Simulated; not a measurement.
# La4Nd8, PBE: a self-consistent calculation at fixed positions

Program: an electronic-structure code (development build), plane waves with its own PAW datasets. The cell is a known structure type with other elements put in, at an estimated volume. It was generated, and needn't be a real material.

## Input

Lengths are in Å, energies in eV and positions fractional. Keys for the starting density, mixing and convergence are left out.

```yaml
crystal:
  lattice:
    - [0.0, 8.97209035, 8.97209035]
    - [4.48604518, 0.0, 4.48604518]
    - [4.48604518, 4.48604518, 0.0]
  atoms:
    - { symbol: La, position: [0.0, 0.0, 0.0] }
    - { symbol: La, position: [0.5, 0.0, 0.0] }
    - { symbol: La, position: [0.125, 0.25, 0.25] }
    - { symbol: La, position: [0.625, 0.25, 0.25] }
    - { symbol: Nd, position: [0.3125, 0.625, 0.625] }
    - { symbol: Nd, position: [0.8125, 0.625, 0.625] }
    - { symbol: Nd, position: [0.0625, 0.625, 0.625] }
    - { symbol: Nd, position: [0.5625, 0.625, 0.625] }
    - { symbol: Nd, position: [0.3125, 0.625, 0.125] }
    - { symbol: Nd, position: [0.8125, 0.625, 0.125] }
    - { symbol: Nd, position: [0.3125, 0.125, 0.625] }
    - { symbol: Nd, position: [0.8125, 0.125, 0.625] }
kpoints:
  mp_grid: { grid: [2, 4, 4], shift: [0.0, 0.0, 0.0] }
magnetization:
  spin_polarized: true
scf:
  occupations: { method: gaussian, width: 0.0334 }
hamiltonian:
  pseudopotentials: { kind: paw }
  xc: pbe
basis:
  ecutwfc: 420
```

## Result

- Free energy: -83645.3684 eV per cell, -6970.4474 eV per atom (its zero depends on the PAW datasets)
- Energy extrapolated to zero smearing: -83645.3614 eV per cell
- Valence electrons: 156
- k-points at the start of the run: 20 (the crystal's symmetry wasn't imposed)
- Spin: collinear
- Total spin moment of the cell: about 6.5 μB

Electrons near each atom are the smooth valence density's integral over a sphere (radii in Å: La 1.40, Nd 1.40). The spheres may overlap, only waves up to 11 Å⁻¹ are summed, and the values aren't ionic charges. The spin moments are the program's own, from other spheres that don't overlap.

| Atom | Electrons | Spin moment, μB |
|---|---|---|
| La 1 | 8.27 | -0.01 |
| La 2 | 8.27 | -0.13 |
| La 3 | 8.27 | -0.13 |
| La 4 | 8.27 | -0.01 |
| Nd 5 | 11.84 | -3.56 |
| Nd 6 | 11.84 | 3.50 |
| Nd 7 | 11.84 | 3.40 |
| Nd 8 | 11.84 | 3.40 |
| Nd 9 | 11.84 | -3.56 |
| Nd 10 | 11.84 | 3.50 |
| Nd 11 | 11.84 | -3.56 |
| Nd 12 | 11.84 | 3.50 |

Long-wave Fourier components of the smooth valence density, as its integral over the cell times exp(-iG·r), in electrons:

| h k l | d, Å | Re | Im |
|---|---|---|---|
| 0 0 1 | 5.180 | -14.8 | 14.8 |
| 0 1 0 | 5.180 | -14.8 | 14.8 |
| 2 1 1 | 5.180 | -14.8 | -14.8 |
| 2 0 0 | 5.180 | -14.8 | 14.8 |
| 0 1 -1 | 3.172 | 17.7 | 0.00 |
| 2 1 2 | 3.172 | 17.7 | 0.00 |
| 2 2 1 | 3.172 | 17.7 | 0.00 |
| 2 0 -1 | 3.172 | 17.7 | 0.00 |
| 2 -1 0 | 3.172 | 17.7 | 0.00 |
| 4 1 1 | 3.172 | 17.7 | 0.00 |
| 2 2 2 | 2.705 | 22.5 | -22.5 |
| 0 1 2 | 2.705 | 22.5 | 22.5 |
| 0 2 1 | 2.705 | 22.5 | 22.5 |
| 2 0 2 | 2.705 | 22.5 | 22.5 |

A later search on this cell and these settings reached a state 1.1 meV per atom lower, so the state above isn't the ground state. An open f shell has many self-consistent states, and a run often ends in a higher one.
